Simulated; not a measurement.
# Sc10Mg6, a composed functional: a self-consistent calculation at fixed positions

Program: an electronic-structure code (development build), plane waves with its own PAW datasets. The cell is a known structure type with other elements put in, at an estimated volume. It was generated, and needn't be a real material.

## Input

Lengths are in Å, energies in eV and positions fractional. Keys for the starting density, mixing and convergence are left out.

```yaml
crystal:
  lattice:
    - [7.771643, 0.0, 0.0]
    - [-3.885822, 6.730443, 0.0]
    - [0.0, 0.0, 5.652271]
  atoms:
    - { symbol: Sc, position: [0.3333, 0.6667, 0.0] }
    - { symbol: Sc, position: [0.6666, 0.3333, 0.5] }
    - { symbol: Sc, position: [0.6667, 0.3333, 0.0] }
    - { symbol: Sc, position: [0.3334, 0.6667, 0.5] }
    - { symbol: Mg, position: [0.606, 0.0, 0.25] }
    - { symbol: Mg, position: [0.606, 0.606, 0.75] }
    - { symbol: Mg, position: [0.0, 0.606, 0.25] }
    - { symbol: Mg, position: [0.394, 0.0, 0.75] }
    - { symbol: Mg, position: [0.394, 0.394, 0.25] }
    - { symbol: Mg, position: [0.0, 0.394, 0.75] }
    - { symbol: Sc, position: [0.24, 0.0, 0.25] }
    - { symbol: Sc, position: [0.24, 0.24, 0.75] }
    - { symbol: Sc, position: [0.0, 0.24, 0.25] }
    - { symbol: Sc, position: [0.76, 0.0, 0.75] }
    - { symbol: Sc, position: [0.76, 0.76, 0.25] }
    - { symbol: Sc, position: [0.0, 0.76, 0.75] }
kpoints:
  mp_grid: { grid: [3, 3, 3], shift: [0.0, 0.0, 0.5] }
magnetization:
  spin_polarized: false
scf:
  occupations: { method: gaussian, width: 0.0114 }
  lower_state_search: "off"
hamiltonian:
  pseudopotentials: { kind: paw }
  xc: { exchange: { rpbe: 0.82, pbe: 0.18 }, correlation: pbe }
basis:
  ecutwfc: 420
```

## Result

- Free energy: -32940.4101 eV per cell, -2058.7756 eV per atom (its zero depends on the PAW datasets)
- Energy extrapolated to zero smearing: -32940.4087 eV per cell
- Valence electrons: 170
- k-points at the start of the run: 10
- Spin: not polarised

Electrons near each atom are the smooth valence density's integral over a sphere (radii in Å: Sc 1.40, Mg 1.40). The spheres may overlap, only waves up to 11 Å⁻¹ are summed, and the values aren't ionic charges.

| Atom | Electrons |
|---|---|
| Sc 1 | 9.84 |
| Sc 2 | 9.84 |
| Sc 3 | 9.84 |
| Sc 4 | 9.84 |
| Mg 5 | 9.42 |
| Mg 6 | 9.42 |
| Mg 7 | 9.42 |
| Mg 8 | 9.42 |
| Mg 9 | 9.42 |
| Mg 10 | 9.42 |
| Sc 11 | 9.64 |
| Sc 12 | 9.64 |
| Sc 13 | 9.64 |
| Sc 14 | 9.64 |
| Sc 15 | 9.64 |
| Sc 16 | 9.64 |

Long-wave Fourier components of the smooth valence density, as its integral over the cell times exp(-iG·r), in electrons:

| h k l | d, Å | Re | Im |
|---|---|---|---|
| 0 1 0 | 6.730 | -8.11 | 0.00 |
| 1 -1 0 | 6.730 | -8.12 | 0.00 |
| 1 0 0 | 6.730 | -8.12 | 0.00 |
| 1 1 0 | 3.886 | -3.64 | 0.00 |
| 1 -2 0 | 3.886 | -3.64 | 0.00 |
| 2 -1 0 | 3.886 | -3.64 | 0.00 |
| 0 2 0 | 3.365 | -5.63 | 0.00 |
| 2 -2 0 | 3.365 | -5.62 | 0.00 |
| 2 0 0 | 3.365 | -5.62 | 0.00 |
| 1 1 1 | 3.202 | 7.38 | 0.00 |
| 1 1 -1 | 3.202 | -7.38 | 0.00 |
| 1 -2 1 | 3.202 | 7.38 | 0.00 |
| 1 -2 -1 | 3.202 | -7.38 | 0.00 |
| 2 -1 1 | 3.202 | -7.38 | 0.00 |

This state isn't known to be the ground state.
